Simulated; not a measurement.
# F6TiRb2K, r2SCAN: a self-consistent calculation at fixed positions

Program: an electronic-structure code (development build), plane waves with its own PAW datasets. The cell is strained, with displaced atoms. It was generated, and needn't be a real material.

## Input

Lengths are in Å, energies in eV and positions fractional. Keys for the starting density, mixing and convergence are left out.

```yaml
crystal:
  lattice:
    - [0.000317, 4.474036, 4.379331]
    - [4.523477, -0.001553, 4.381201]
    - [4.526177, 4.478607, -0.004253]
  atoms:
    - { symbol: F, position: [0.79758, 0.229505, 0.201159] }
    - { symbol: F, position: [0.220464, 0.773136, 0.232278] }
    - { symbol: F, position: [0.216374, 0.783523, 0.781262] }
    - { symbol: F, position: [0.789814, 0.210088, 0.782638] }
    - { symbol: F, position: [0.21827, 0.21605, 0.784741] }
    - { symbol: F, position: [0.775303, 0.777534, 0.224883] }
    - { symbol: Ti, position: [0.996661, 0.999858, 0.021712] }
    - { symbol: Rb, position: [0.246107, 0.252427, 0.249967] }
    - { symbol: Rb, position: [0.748343, 0.741299, 0.753777] }
    - { symbol: K, position: [0.507064, 0.495385, 0.503373] }
kpoints:
  mp_grid: { grid: [4, 4, 4], shift: [0.5, 0.5, 0.0] }
magnetization:
  spin_polarized: false
scf:
  occupations: { method: gaussian, width: 0.069 }
  lower_state_search: "off"
hamiltonian:
  pseudopotentials: { kind: paw }
  xc: r2scan
basis:
  ecutwfc: 500
```

## Result

- Free energy: -15476.4215 eV per cell, -1547.6421 eV per atom (its zero depends on the PAW datasets)
- Energy extrapolated to zero smearing: -15476.3916 eV per cell
- Valence electrons: 81
- k-points at the start of the run: 32
- Spin: not polarised

Electrons near each atom are the smooth valence density's integral over a sphere (radii in Å: F 0.96, Ti 1.40, Rb 1.40, K 1.40). The spheres may overlap, only waves up to 11 Å⁻¹ are summed, and the values aren't ionic charges.

| Atom | Electrons |
|---|---|
| F 1 | 6.78 |
| F 2 | 6.76 |
| F 3 | 6.73 |
| F 4 | 6.74 |
| F 5 | 6.76 |
| F 6 | 6.76 |
| Ti 7 | 11.82 |
| Rb 8 | 7.44 |
| Rb 9 | 7.44 |
| K 10 | 7.93 |

Long-wave Fourier components of the smooth valence density, as the integral over the cell of the density times exp(-iG·r), in electrons:

| h k l | d, Å | Re | Im |
|---|---|---|---|
| 0 0 1 | 5.155 | 10.4 | -1.06 |
| 0 1 0 | 5.151 | 9.40 | -0.07 |
| 1 1 1 | 5.148 | 9.59 | -0.85 |
| 1 0 0 | 5.148 | 11.1 | 0.28 |
| 0 1 1 | 4.525 | 17.5 | -1.48 |
| 1 0 1 | 4.477 | 17.3 | -0.57 |
| 1 1 0 | 4.382 | 17.2 | -1.65 |
| 1 1 2 | 3.183 | 11.8 | -1.75 |
| 1 -1 0 | 3.181 | 12.3 | 0.66 |
| 1 0 -1 | 3.149 | 12.3 | 1.92 |
| 1 2 1 | 3.147 | 11.6 | 0.26 |
| 0 1 -1 | 3.134 | 11.6 | -1.13 |
| 2 1 1 | 3.130 | 11.6 | -1.28 |
| 0 1 2 | 2.719 | -1.50 | -2.35 |

This state isn't known to be the ground state.
